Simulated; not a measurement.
# CoGa8Tm2, PBEsol: a self-consistent calculation at fixed positions

Program: an electronic-structure code (development build), plane waves with its own PAW datasets. The cell is a crystal's, with a point defect. It was generated, and needn't be a real material.

## Input

Lengths are in Å, energies in eV and positions fractional. Keys for the starting density, mixing and convergence are left out.

```yaml
crystal:
  lattice:
    - [4.267848, -0.009083, 0.068253]
    - [-0.009083, 4.089645, -0.034946]
    - [0.178734, -0.091514, 10.882853]
  atoms:
    - { symbol: Co, position: [0.996239, 0.985592, 0.003365] }
    - { symbol: Ga, position: [0.004689, 0.50859, 0.109072] }
    - { symbol: Ga, position: [0.509189, 0.989711, 0.110702] }
    - { symbol: Ga, position: [0.011433, 0.484013, 0.89558] }
    - { symbol: Ga, position: [0.504952, 0.00764, 0.88243] }
    - { symbol: Ga, position: [0.501678, 0.50934, 0.28032] }
    - { symbol: Ga, position: [0.498506, 0.494731, 0.713298] }
    - { symbol: Tm, position: [0.006202, 0.984103, 0.311927] }
    - { symbol: Tm, position: [0.984713, 0.987578, 0.688435] }
    - { symbol: Ga, position: [0.005721, 0.516405, 0.506602] }
    - { symbol: Ga, position: [0.4937, 0.004928, 0.501068] }
kpoints:
  mp_grid: { grid: [4, 5, 2], shift: [0.5, 0.5, 0.0] }
magnetization:
  spin_polarized: false
scf:
  occupations: { method: cold, width: 0.0109 }
  lower_state_search: "off"
hamiltonian:
  pseudopotentials: { kind: paw }
  xc: pbesol
basis:
  ecutwfc: 420
```

## Result

- Free energy: -60633.9174 eV per cell, -5512.1743 eV per atom (its zero depends on the PAW datasets)
- Energy extrapolated to zero smearing: -60633.9174 eV per cell
- Valence electrons: 167
- k-points at the start of the run: 20
- Spin: not polarised

Electrons near each atom are the smooth valence density's integral over a sphere (radii in Å: Co 1.39, Ga 1.40, Tm 1.40). The spheres may overlap, only waves up to 11 Å⁻¹ are summed, and the values aren't ionic charges.

| Atom | Electrons |
|---|---|
| Co 1 | 17.26 |
| Ga 2 | 12.35 |
| Ga 3 | 12.25 |
| Ga 4 | 12.33 |
| Ga 5 | 12.21 |
| Ga 6 | 12.05 |
| Ga 7 | 12.06 |
| Tm 8 | 21.03 |
| Tm 9 | 21.07 |
| Ga 10 | 12.00 |
| Ga 11 | 11.96 |

Long-wave Fourier components of the smooth valence density, as its integral over the cell times exp(-iG·r), in electrons:

| h k l | d, Å | Re | Im |
|---|---|---|---|
| 0 0 1 | 10.877 | 8.03 | 0.29 |
| 0 0 2 | 5.439 | -3.01 | -2.55 |
| 1 0 0 | 4.266 | 30.6 | 0.50 |
| 0 1 0 | 4.089 | 30.1 | 5.31 |
| 1 0 1 | 4.016 | 3.94 | 0.11 |
| 1 0 -1 | 3.929 | 7.18 | 1.10 |
| 0 1 -1 | 3.849 | 1.25 | -1.01 |
| 0 1 1 | 3.807 | 7.22 | -0.87 |
| 0 0 3 | 3.626 | 18.3 | 0.82 |
| 1 0 2 | 3.411 | 11.0 | -1.95 |
| 1 0 -2 | 3.305 | 6.68 | -0.49 |
| 0 1 -2 | 3.295 | 3.35 | -1.64 |
| 0 1 2 | 3.242 | 7.33 | 0.57 |
| 1 -1 0 | 2.958 | 7.74 | -1.48 |

This state isn't known to be the ground state.
